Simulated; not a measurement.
# V2Cl2O2, a composed functional: a self-consistent calculation at fixed positions

Program: an electronic-structure code (development build), plane waves with its own PAW datasets. The cell is strained, with displaced atoms. It was generated, and needn't be a real material.

## Input

Lengths are in Å, energies in eV and positions fractional. Keys for the starting density, mixing and convergence are left out.

```yaml
crystal:
  lattice:
    - [3.714089, -0.047494, 0.01631]
    - [-0.041463, 3.077238, 0.006979]
    - [0.034131, 0.016729, 8.077232]
  atoms:
    - { symbol: V, position: [0.004905, 0.529131, 0.114116], spin: 2.0 }
    - { symbol: V, position: [0.490827, 0.016973, 0.884421], spin: 2.0 }
    - { symbol: Cl, position: [0.009716, 0.017148, 0.316511] }
    - { symbol: Cl, position: [0.499444, 0.505659, 0.67134] }
    - { symbol: O, position: [0.014632, 0.978248, 0.954792] }
    - { symbol: O, position: [0.492318, 0.46171, 0.049235] }
kpoints:
  mp_grid: { grid: [5, 6, 3], shift: [0, 0, 0] }
magnetization:
  spin_polarized: true
scf:
  occupations: { method: gaussian, width: 0.051 }
hamiltonian:
  pseudopotentials: { kind: paw }
  xc:
    exchange: pbe
    correlation: pbe
    exx: { coeff: 0.174, omega: 0.308 }
basis:
  ecutwfc: 420
```

## Result

- Free energy: -9123.9227 eV per cell, -1520.6538 eV per atom (its zero depends on the PAW datasets)
- Energy extrapolated to zero smearing: -9123.9227 eV per cell
- Valence electrons: 52
- k-points at the start of the run: 46
- Spin: collinear
- Total spin moment of the cell: about 4.0 μB

Electrons near each atom are the smooth valence density's integral over a sphere (radii in Å: V 1.40, Cl 1.28, O 0.95). The spheres may overlap, only waves up to 11 Å⁻¹ are summed, and the values aren't ionic charges. The spin moments are the program's own, from other spheres that don't overlap.

| Atom | Electrons | Spin moment, μB |
|---|---|---|
| V 1 | 13.12 | 1.44 |
| V 2 | 12.96 | 1.43 |
| Cl 3 | 6.39 | 0.02 |
| Cl 4 | 6.34 | 0.01 |
| O 5 | 5.88 | 0.02 |
| O 6 | 5.86 | 0.01 |

Long-wave Fourier components of the smooth valence density, as its integral over the cell times exp(-iG·r), in electrons:

| h k l | d, Å | Re | Im |
|---|---|---|---|
| 0 0 1 | 8.077 | 23.4 | -0.27 |
| 0 0 2 | 4.038 | 5.16 | -0.67 |
| 1 0 0 | 3.713 | 0.00 | -1.84 |
| 1 0 1 | 3.385 | 0.37 | -17.5 |
| 1 0 -1 | 3.362 | 0.36 | 15.1 |
| 0 1 0 | 3.076 | 0.16 | -0.10 |
| 0 1 1 | 2.879 | 0.97 | 7.05 |
| 0 1 -1 | 2.871 | -0.25 | -6.80 |
| 1 0 2 | 2.745 | 0.32 | -6.41 |
| 1 0 -2 | 2.721 | -0.53 | 5.54 |
| 0 0 3 | 2.692 | 2.45 | 0.35 |
| 0 1 2 | 2.453 | 1.23 | 21.8 |
| 0 1 -2 | 2.442 | -1.68 | -21.8 |
| 1 -1 0 | 2.400 | -1.54 | -3.61 |

This state isn't known to be the ground state.
